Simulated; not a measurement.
# P2CuCs, PBE: a self-consistent calculation at fixed positions

Program: an electronic-structure code (development build), plane waves with its own PAW datasets. The cell is disordered. It was generated, and needn't be a real material.

## Input

Lengths are in Å, energies in eV and positions fractional. Keys for the starting density, mixing and convergence are left out.

```yaml
crystal:
  lattice:
    - [7.469823, -0.815672, -0.640277]
    - [0.784914, 4.854871, 0.475647]
    - [-0.3716, 0.555034, 4.122996]
  atoms:
    - { symbol: P, position: [0.347652, 0.404417, 0.860749] }
    - { symbol: P, position: [0.101507, 0.936486, 0.583526] }
    - { symbol: Cu, position: [0.080005, 0.500795, 0.231746] }
    - { symbol: Cs, position: [0.624781, 0.938126, 0.570722] }
kpoints:
  mp_grid: { grid: [3, 4, 5], shift: [0.0, 0.0, 0.5] }
magnetization:
  spin_polarized: false
scf:
  occupations: { method: fermi_dirac }
  lower_state_search: "off"
hamiltonian:
  pseudopotentials: { kind: paw }
  xc: pbe
basis:
  ecutwfc: 420
```

## Result

- Free energy: -13804.1920 eV per cell, -3451.0480 eV per atom (its zero depends on the PAW datasets)
- Energy extrapolated to zero smearing: -13804.1379 eV per cell
- Valence electrons: 38
- k-points at the start of the run: 31
- Spin: not polarised

Electrons near each atom are the smooth valence density's integral over a sphere (radii in Å: P 1.39, Cu 1.40, Cs 1.40). The spheres may overlap, only waves up to 11 Å⁻¹ are summed, and the values aren't ionic charges.

| Atom | Electrons |
|---|---|
| P 1 | 3.92 |
| P 2 | 3.85 |
| Cu 3 | 17.97 |
| Cs 4 | 6.68 |

Long-wave Fourier components of the smooth valence density, as its integral over the cell times exp(-iG·r), in electrons:

| h k l | d, Å | Re | Im |
|---|---|---|---|
| 1 0 0 | 7.382 | 11.7 | -9.73 |
| 0 1 0 | 4.811 | -11.4 | 1.62 |
| 1 1 0 | 4.199 | -15.9 | 12.2 |
| 0 0 1 | 4.000 | -2.98 | -10.5 |
| 1 -1 0 | 3.881 | -11.8 | 10.4 |
| 1 0 -1 | 3.855 | 8.31 | 11.6 |
| 2 0 0 | 3.691 | 8.41 | -17.4 |
| 0 1 1 | 3.482 | -8.01 | 13.6 |
| 1 -1 -1 | 3.295 | -5.99 | -14.8 |
| 1 0 1 | 3.255 | -4.82 | -17.4 |
| 2 1 0 | 3.058 | -4.16 | 7.22 |
| 2 0 -1 | 3.032 | 11.5 | 11.6 |
| 1 1 1 | 3.021 | 5.16 | 13.4 |
| 2 -1 0 | 2.814 | -9.12 | 6.70 |

This state isn't known to be the ground state.
